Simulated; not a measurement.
# Co2Cr4, PBE: a self-consistent calculation at fixed positions

Program: an electronic-structure code (development build), plane waves with its own PAW datasets. The cell is disordered. It was generated, and needn't be a real material.

## Input

Lengths are in Å, energies in eV and positions fractional. Keys for the starting density, mixing and convergence are left out.

```yaml
crystal:
  lattice:
    - [5.122982, -0.502192, -0.239079]
    - [0.526053, 5.551584, -0.426495]
    - [0.581242, 1.114745, 5.538564]
  atoms:
    - { symbol: Co, position: [0.011696, 0.936769, 0.070237] }
    - { symbol: Co, position: [0.509737, 0.702833, 0.059097] }
    - { symbol: Cr, position: [0.142802, 0.428723, 0.797235] }
    - { symbol: Cr, position: [0.154805, 0.949316, 0.557833] }
    - { symbol: Cr, position: [0.640556, 0.157374, 0.731421] }
    - { symbol: Cr, position: [0.937788, 0.425796, 0.302068] }
kpoints:
  mp_grid: { grid: [4, 3, 3], shift: [0.0, 0.0, 0.0] }
magnetization:
  spin_polarized: false
scf:
  occupations: { method: fermi_dirac, width: 0.0686 }
  lower_state_search: "off"
hamiltonian:
  pseudopotentials: { kind: paw }
  xc: pbe
basis:
  ecutwfc: 420
```

## Result

- Free energy: -23744.8575 eV per cell, -3957.4763 eV per atom (its zero depends on the PAW datasets)
- Energy extrapolated to zero smearing: -23744.6574 eV per cell
- Valence electrons: 90
- k-points at the start of the run: 19
- Spin: not polarised

Electrons near each atom are the smooth valence density's integral over a sphere (radii in Å: Co 1.39, Cr 1.40). The spheres may overlap, only waves up to 11 Å⁻¹ are summed, and the values aren't ionic charges.

| Atom | Electrons |
|---|---|
| Co 1 | 15.97 |
| Co 2 | 15.85 |
| Cr 3 | 12.68 |
| Cr 4 | 12.65 |
| Cr 5 | 12.66 |
| Cr 6 | 12.62 |

Long-wave Fourier components of the smooth valence density, as its integral over the cell times exp(-iG·r), in electrons:

| h k l | d, Å | Re | Im |
|---|---|---|---|
| 0 0 1 | 5.627 | 15.1 | 4.44 |
| 0 1 0 | 5.545 | 6.12 | 3.53 |
| 1 0 0 | 5.149 | 17.6 | -5.60 |
| 0 1 1 | 4.235 | 13.0 | 21.4 |
| 1 0 1 | 3.872 | 0.18 | -5.05 |
| 1 -1 0 | 3.782 | -3.20 | 6.57 |
| 1 1 0 | 3.765 | 11.4 | -8.79 |
| 1 0 -1 | 3.730 | -12.9 | 11.6 |
| 0 1 -1 | 3.715 | -16.4 | 10.1 |
| 1 1 1 | 3.311 | -15.1 | -3.09 |
| 1 -1 -1 | 3.232 | 17.9 | 25.4 |
| 1 -1 1 | 3.054 | 13.2 | 8.89 |
| 1 1 -1 | 2.974 | 25.5 | 2.92 |
| 0 0 2 | 2.814 | 0.21 | -15.2 |

This state isn't known to be the ground state.
